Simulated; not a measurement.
# Br2K2Se8Pb, a composed functional: a self-consistent calculation at fixed positions

Program: an electronic-structure code (development build), plane waves with its own PAW datasets. The cell is a known structure type with other elements put in, at an estimated volume. It was generated, and needn't be a real material.

## Input

Lengths are in Å, energies in eV and positions fractional. Keys for the starting density, mixing and convergence are left out.

```yaml
crystal:
  lattice:
    - [6.755871, 0.0, 0.0]
    - [-3.377936, 5.850758, 0.0]
    - [-3.377936, 1.950249, 8.462896]
  atoms:
    - { symbol: Br, position: [0.407, 0.593, 0.221] }
    - { symbol: Br, position: [0.593, 0.407, 0.779] }
    - { symbol: K, position: [0.206, 0.794, 0.618] }
    - { symbol: K, position: [0.794, 0.206, 0.382] }
    - { symbol: Se, position: [0.33, 0.67, 0.99] }
    - { symbol: Se, position: [0.67, 0.33, 0.01] }
    - { symbol: Pb, position: [0.0, 0.0, 0.0] }
    - { symbol: Se, position: [0.277, 0.723, 0.293] }
    - { symbol: Se, position: [0.277, 0.261, 0.293] }
    - { symbol: Se, position: [0.739, 0.723, 0.293] }
    - { symbol: Se, position: [0.723, 0.277, 0.707] }
    - { symbol: Se, position: [0.261, 0.277, 0.707] }
    - { symbol: Se, position: [0.723, 0.739, 0.707] }
kpoints:
  mp_grid: { grid: [3, 3, 2], shift: [0.0, 0.0, 0.0] }
magnetization:
  spin_polarized: false
scf:
  occupations: { method: fermi_dirac }
  lower_state_search: "off"
hamiltonian:
  pseudopotentials: { kind: paw }
  xc: { exchange: { rpw86: 0.27, slater: 0.73 }, correlation: lda }
basis:
  ecutwfc: 420
```

## Result

- Free energy: -63624.5971 eV per cell, -4894.1998 eV per atom (its zero depends on the PAW datasets)
- Energy extrapolated to zero smearing: -63624.4873 eV per cell
- Valence electrons: 174
- k-points at the start of the run: 8
- Spin: not polarised

Electrons near each atom are the smooth valence density's integral over a sphere (radii in Å: Br 1.40, K 1.40, Se 1.40, Pb 1.40). The spheres may overlap, only waves up to 11 Å⁻¹ are summed, and the values aren't ionic charges.

| Atom | Electrons |
|---|---|
| Br 1 | 8.94 |
| Br 2 | 8.94 |
| K 3 | 7.82 |
| K 4 | 7.82 |
| Se 5 | 15.52 |
| Se 6 | 15.52 |
| Pb 7 | 11.78 |
| Se 8 | 15.68 |
| Se 9 | 15.68 |
| Se 10 | 15.68 |
| Se 11 | 15.68 |
| Se 12 | 15.68 |
| Se 13 | 15.68 |

Long-wave Fourier components of the smooth valence density, as its integral over the cell times exp(-iG·r), in electrons:

| h k l | d, Å | Re | Im |
|---|---|---|---|
| 0 0 1 | 8.463 | 8.94 | 0.00 |
| 0 1 0 | 5.701 | -18.7 | 0.00 |
| 1 -1 -1 | 5.701 | -18.7 | 0.00 |
| 1 0 0 | 5.701 | -18.7 | 0.00 |
| 1 -1 0 | 5.314 | 17.1 | 0.00 |
| 0 1 1 | 5.314 | 17.1 | 0.00 |
| 1 0 -1 | 5.314 | 17.1 | 0.00 |
| 0 1 -1 | 4.302 | -22.9 | 0.00 |
| 1 0 1 | 4.302 | -22.9 | 0.00 |
| 1 -1 -2 | 4.302 | -22.9 | 0.00 |
| 0 0 2 | 4.231 | -37.8 | 0.00 |
| 0 1 2 | 3.835 | 9.86 | 0.00 |
| 1 -1 1 | 3.835 | 9.86 | 0.00 |
| 1 0 -2 | 3.835 | 9.86 | 0.00 |

This state isn't known to be the ground state.
